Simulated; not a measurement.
# Ti2As2Te2, r2SCAN0: a self-consistent calculation at fixed positions

Program: an electronic-structure code (development build), plane waves with its own PAW datasets. The cell is strained, with displaced atoms. It was generated, and needn't be a real material.

## Input

Lengths are in Å, energies in eV and positions fractional. Keys for the starting density, mixing and convergence are left out.

```yaml
crystal:
  lattice:
    - [-0.031114, 5.44169, -0.024051]
    - [3.71326, -0.021179, -0.011274]
    - [1.861258, 2.739566, -6.503098]
  atoms:
    - { symbol: Ti, position: [0.131629, 0.678723, 0.740845] }
    - { symbol: Ti, position: [0.868816, 0.364846, 0.205297] }
    - { symbol: As, position: [0.250158, 0.965566, 0.999221] }
    - { symbol: As, position: [0.777401, 0.883607, 0.017576] }
    - { symbol: Te, position: [0.277598, 0.274001, 0.432837] }
    - { symbol: Te, position: [0.709597, 0.7351, 0.563935] }
kpoints:
  mp_grid: { grid: [2, 3, 2], shift: [0, 0, 0] }
magnetization:
  spin_polarized: false
scf:
  occupations: { method: fermi_dirac }
hamiltonian:
  pseudopotentials: { kind: paw }
  xc: r2scan0
basis:
  ecutwfc: 500
```

## Result

The hybrid ran on the mesh above. Its free energy and density were then corrected to a 4×5×3 mesh, by adding the change that an r2SCAN run showed between the two meshes.

- Free energy: -28725.9757 eV per cell, -4787.6626 eV per atom (its zero depends on the PAW datasets)
- Valence electrons: 86
- k-points at the start of the run: 8
- Spin: not polarised

Electrons near each atom are the smooth valence density's integral over a sphere (radii in Å: Ti 1.40, As 1.40, Te 1.40). The spheres may overlap, only waves up to 11 Å⁻¹ are summed, and the values aren't ionic charges.

| Atom | Electrons |
|---|---|
| Ti 1 | 10.83 |
| Ti 2 | 10.95 |
| As 3 | 14.09 |
| As 4 | 14.38 |
| Te 5 | 14.20 |
| Te 6 | 14.15 |

Long-wave Fourier components of the smooth valence density, as its integral over the cell times exp(-iG·r), in electrons:

| h k l | d, Å | Re | Im |
|---|---|---|---|
| 0 0 1 | 6.485 | 3.67 | -1.30 |
| 1 0 1 | 5.034 | 14.0 | 1.79 |
| 1 0 0 | 5.002 | 9.85 | -0.41 |
| 0 1 1 | 3.575 | -0.84 | 8.65 |
| 0 1 0 | 3.564 | 7.62 | 11.2 |
| 1 0 2 | 3.400 | 8.81 | -2.72 |
| 1 0 -1 | 3.370 | 2.62 | 2.15 |
| 0 0 2 | 3.243 | 20.4 | -6.92 |
| 1 -1 0 | 3.083 | 10.6 | -4.47 |
| 1 1 1 | 3.051 | 3.17 | -0.65 |
| 0 1 2 | 2.825 | 33.9 | 7.79 |
| 0 1 -1 | 2.808 | 34.7 | 5.61 |
| 1 -1 -1 | 2.785 | -14.3 | -3.48 |
| 1 -1 1 | 2.785 | -9.79 | -5.53 |

This state isn't known to be the ground state.
